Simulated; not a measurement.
# Hg2B4Os6, r2SCAN: a self-consistent calculation at fixed positions

Program: an electronic-structure code (development build), plane waves with its own PAW datasets. The cell is a slab in vacuum. It was generated, and needn't be a real material.

## Input

Lengths are in Å, energies in eV and positions fractional. Keys for the starting density, mixing and convergence are left out.

```yaml
crystal:
  lattice:
    - [5.665834, 0.0, 0.0]
    - [-0.013716, 3.062356, 0.0]
    - [0.0, 0.0, 25.30982761]
  atoms:
    - { symbol: Hg, position: [0.57597, 0.000485, 0.46250499] }
    - { symbol: Hg, position: [0.077482, 0.027229, 0.66189018] }
    - { symbol: B, position: [0.586054, 0.016966, 0.33583793] }
    - { symbol: B, position: [0.076755, 0.007556, 0.53487991] }
    - { symbol: B, position: [0.09716, 0.017385, 0.3976059] }
    - { symbol: B, position: [0.607849, 0.015369, 0.5970333] }
    - { symbol: Os, position: [0.839037, 0.49412, 0.3677185] }
    - { symbol: Os, position: [0.340893, 0.504418, 0.5621498] }
    - { symbol: Os, position: [0.344044, 0.495098, 0.36500545] }
    - { symbol: Os, position: [0.839963, 0.489372, 0.55950683] }
    - { symbol: Os, position: [0.086372, 0.489372, 0.46308391] }
    - { symbol: Os, position: [0.594617, 0.484354, 0.66416208] }
kpoints:
  mp_grid: { grid: [3, 6, 1], shift: [0.0, 0.5, 0.0] }
magnetization:
  spin_polarized: false
scf:
  occupations: { method: fermi_dirac }
  lower_state_search: "off"
hamiltonian:
  pseudopotentials: { kind: paw }
  xc: r2scan
efield:
  axis: 3
  dipole_correction: true
basis:
  ecutwfc: 500
```

## Result

- Free energy: -96656.4049 eV per cell, -8054.7004 eV per atom (its zero depends on the PAW datasets)
- Energy extrapolated to zero smearing: -96656.1780 eV per cell
- Valence electrons: 148
- k-points at the start of the run: 9
- Spin: not polarised

Electrons near each atom are the smooth valence density's integral over a sphere (radii in Å: Hg 1.40, B 1.15, Os 1.40). The spheres may overlap, only waves up to 11 Å⁻¹ are summed, and the values aren't ionic charges.

| Atom | Electrons |
|---|---|
| Hg 1 | 18.43 |
| Hg 2 | 18.45 |
| B 3 | 2.80 |
| B 4 | 3.15 |
| B 5 | 3.12 |
| B 6 | 2.98 |
| Os 7 | 14.84 |
| Os 8 | 14.82 |
| Os 9 | 14.90 |
| Os 10 | 15.05 |
| Os 11 | 14.83 |
| Os 12 | 14.50 |

Long-wave Fourier components of the smooth valence density, as its integral over the cell times exp(-iG·r), in electrons:

| h k l | d, Å | Re | Im |
|---|---|---|---|
| 0 0 1 | 25.310 | -113 | 8.44 |
| 0 0 2 | 12.655 | 37.1 | -4.59 |
| 0 0 3 | 8.437 | 21.8 | -7.85 |
| 0 0 4 | 6.327 | -29.4 | 13.2 |
| 1 0 0 | 5.666 | 0.18 | 0.88 |
| 1 0 1 | 5.529 | 0.95 | 3.88 |
| 1 0 -1 | 5.529 | 0.00 | -5.16 |
| 1 0 2 | 5.171 | -2.40 | -4.52 |
| 1 0 -2 | 5.171 | -1.46 | 5.02 |
| 0 0 5 | 5.062 | 0.66 | -3.34 |
| 1 0 3 | 4.704 | 2.89 | 0.82 |
| 1 0 -3 | 4.704 | 2.88 | -1.17 |
| 1 0 4 | 4.221 | -1.89 | 2.58 |
| 1 0 -4 | 4.221 | -2.56 | -1.91 |

This state isn't known to be the ground state.
